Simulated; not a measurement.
# Cs2Cl6Tl2, RPBE: a self-consistent calculation at fixed positions

Program: an electronic-structure code (development build), plane waves with its own PAW datasets. The cell is a known structure type with other elements put in, at an estimated volume, with no exact symmetry. It was generated, and needn't be a real material.

## Input

Lengths are in Å, energies in eV and positions fractional. Keys for the starting density, mixing and convergence are left out.

```yaml
crystal:
  lattice:
    - [7.77024882, 0.14620843, -0.09535258]
    - [-3.75850475, 6.68191167, 0.02342135]
    - [-0.08158525, -0.02396359, 6.84766689]
  atoms:
    - { symbol: Cs, position: [0.649818, 0.290757, 0.243096] }
    - { symbol: Cs, position: [0.30937, 0.657478, 0.754274] }
    - { symbol: Cl, position: [0.163062, 0.831122, 0.262269] }
    - { symbol: Cl, position: [0.321784, 0.171274, 0.744136] }
    - { symbol: Cl, position: [0.148332, 0.331549, 0.25289] }
    - { symbol: Cl, position: [0.841796, 0.155584, 0.745351] }
    - { symbol: Cl, position: [0.673385, 0.833436, 0.228217] }
    - { symbol: Cl, position: [0.855333, 0.653517, 0.759385] }
    - { symbol: Tl, position: [0.010294, 0.996378, 0.000585] }
    - { symbol: Tl, position: [0.997249, 0.002046, 0.478954] }
kpoints:
  mp_grid: { grid: [3, 3, 3], shift: [0.0, 0.5, 0.5] }
magnetization:
  spin_polarized: false
scf:
  occupations: { method: methfessel_paxton, width: 0.0254 }
  lower_state_search: "off"
hamiltonian:
  pseudopotentials: { kind: paw }
  xc: rpbe
basis:
  ecutwfc: 420
```

## Result

- Free energy: -40790.4829 eV per cell, -4079.0483 eV per atom (its zero depends on the PAW datasets)
- Energy extrapolated to zero smearing: -40790.4830 eV per cell
- Valence electrons: 86
- k-points at the start of the run: 14
- Spin: not polarised

Electrons near each atom are the smooth valence density's integral over a sphere (radii in Å: Cs 1.40, Cl 1.28, Tl 1.40). The spheres may overlap, only waves up to 11 Å⁻¹ are summed, and the values aren't ionic charges.

| Atom | Electrons |
|---|---|
| Cs 1 | 6.69 |
| Cs 2 | 6.69 |
| Cl 3 | 6.19 |
| Cl 4 | 6.18 |
| Cl 5 | 6.18 |
| Cl 6 | 6.18 |
| Cl 7 | 6.18 |
| Cl 8 | 6.16 |
| Tl 9 | 11.19 |
| Tl 10 | 11.19 |

Long-wave Fourier components of the smooth valence density, as its integral over the cell times exp(-iG·r), in electrons:

| h k l | d, Å | Re | Im |
|---|---|---|---|
| 0 0 1 | 6.846 | 0.80 | -1.37 |
| 1 0 0 | 6.843 | 24.3 | -1.62 |
| 0 1 0 | 6.751 | 22.7 | -0.91 |
| 1 -1 0 | 6.625 | 19.7 | -0.11 |
| 1 0 -1 | 4.900 | -2.14 | 0.35 |
| 0 1 -1 | 4.822 | 0.36 | 4.33 |
| 1 -1 -1 | 4.803 | -0.23 | 0.18 |
| 0 1 1 | 4.792 | -0.77 | -1.98 |
| 1 0 1 | 4.782 | 0.95 | 0.98 |
| 1 -1 1 | 4.720 | 1.10 | -1.36 |
| 1 1 0 | 3.959 | 16.6 | 2.23 |
| 2 -1 0 | 3.882 | 16.3 | -0.46 |
| 1 -2 0 | 3.832 | 16.3 | 0.04 |
| 1 1 -1 | 3.454 | -1.00 | 0.69 |

This state isn't known to be the ground state.
